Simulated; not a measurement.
# NaRhRb2F6, r2SCAN: a self-consistent calculation at fixed positions

Program: an electronic-structure code (development build), plane waves with its own PAW datasets. The cell is strained, with displaced atoms. It was generated, and needn't be a real material.

## Input

Lengths are in Å, energies in eV and positions fractional. Keys for the starting density, mixing and convergence are left out.

```yaml
crystal:
  lattice:
    - [0.003066, 4.181972, 4.342192]
    - [4.216115, 0.016953, 4.328305]
    - [4.237036, 4.189006, -0.003968]
  atoms:
    - { symbol: Na, position: [0.493472, 0.508435, 0.504903] }
    - { symbol: Rh, position: [0.999247, 0.998051, 0.994549] }
    - { symbol: Rb, position: [0.280449, 0.244971, 0.240271] }
    - { symbol: Rb, position: [0.748025, 0.740887, 0.765678] }
    - { symbol: F, position: [0.78345, 0.238088, 0.222834] }
    - { symbol: F, position: [0.242128, 0.753821, 0.229047] }
    - { symbol: F, position: [0.228797, 0.745365, 0.766024] }
    - { symbol: F, position: [0.742767, 0.237671, 0.766592] }
    - { symbol: F, position: [0.241784, 0.222866, 0.767995] }
    - { symbol: F, position: [0.770767, 0.761313, 0.231901] }
kpoints:
  mp_grid: { grid: [4, 4, 4], shift: [0.0, 0.5, 0.5] }
magnetization:
  spin_polarized: false
scf:
  occupations: { method: fermi_dirac, width: 0.0248 }
  lower_state_search: "off"
hamiltonian:
  pseudopotentials: { kind: paw }
  xc: r2scan
basis:
  ecutwfc: 500
```

## Result

- Free energy: -19327.4238 eV per cell, -1932.7424 eV per atom (its zero depends on the PAW datasets)
- Energy extrapolated to zero smearing: -19327.4238 eV per cell
- Valence electrons: 86
- k-points at the start of the run: 32
- Spin: not polarised

Electrons near each atom are the smooth valence density's integral over a sphere (radii in Å: Na 1.40, Rh 1.40, Rb 1.40, F 0.96). The spheres may overlap, only waves up to 11 Å⁻¹ are summed, and the values aren't ionic charges.

| Atom | Electrons |
|---|---|
| Na 1 | 8.54 |
| Rh 2 | 16.42 |
| Rb 3 | 7.47 |
| Rb 4 | 7.47 |
| F 5 | 6.73 |
| F 6 | 6.73 |
| F 7 | 6.73 |
| F 8 | 6.73 |
| F 9 | 6.72 |
| F 10 | 6.73 |

Long-wave Fourier components of the smooth valence density, as its integral over the cell times exp(-iG·r), in electrons:

| h k l | d, Å | Re | Im |
|---|---|---|---|
| 0 0 1 | 4.914 | 11.8 | 0.80 |
| 1 1 1 | 4.908 | 8.47 | 1.11 |
| 1 0 0 | 4.902 | 8.16 | -0.27 |
| 0 1 0 | 4.881 | 8.38 | 0.68 |
| 1 1 0 | 4.337 | 21.6 | 1.65 |
| 0 1 1 | 4.225 | 21.4 | -0.27 |
| 1 0 1 | 4.177 | 21.4 | 0.53 |
| 1 0 -1 | 3.033 | 15.1 | 1.17 |
| 1 2 1 | 3.020 | 14.8 | -0.64 |
| 2 1 1 | 3.012 | 14.5 | -1.76 |
| 0 1 -1 | 3.005 | 14.8 | -0.34 |
| 1 1 2 | 2.979 | 14.6 | -2.17 |
| 1 -1 0 | 2.962 | 14.3 | -0.77 |
| 2 1 0 | 2.603 | 4.13 | -0.23 |

This state isn't known to be the ground state.
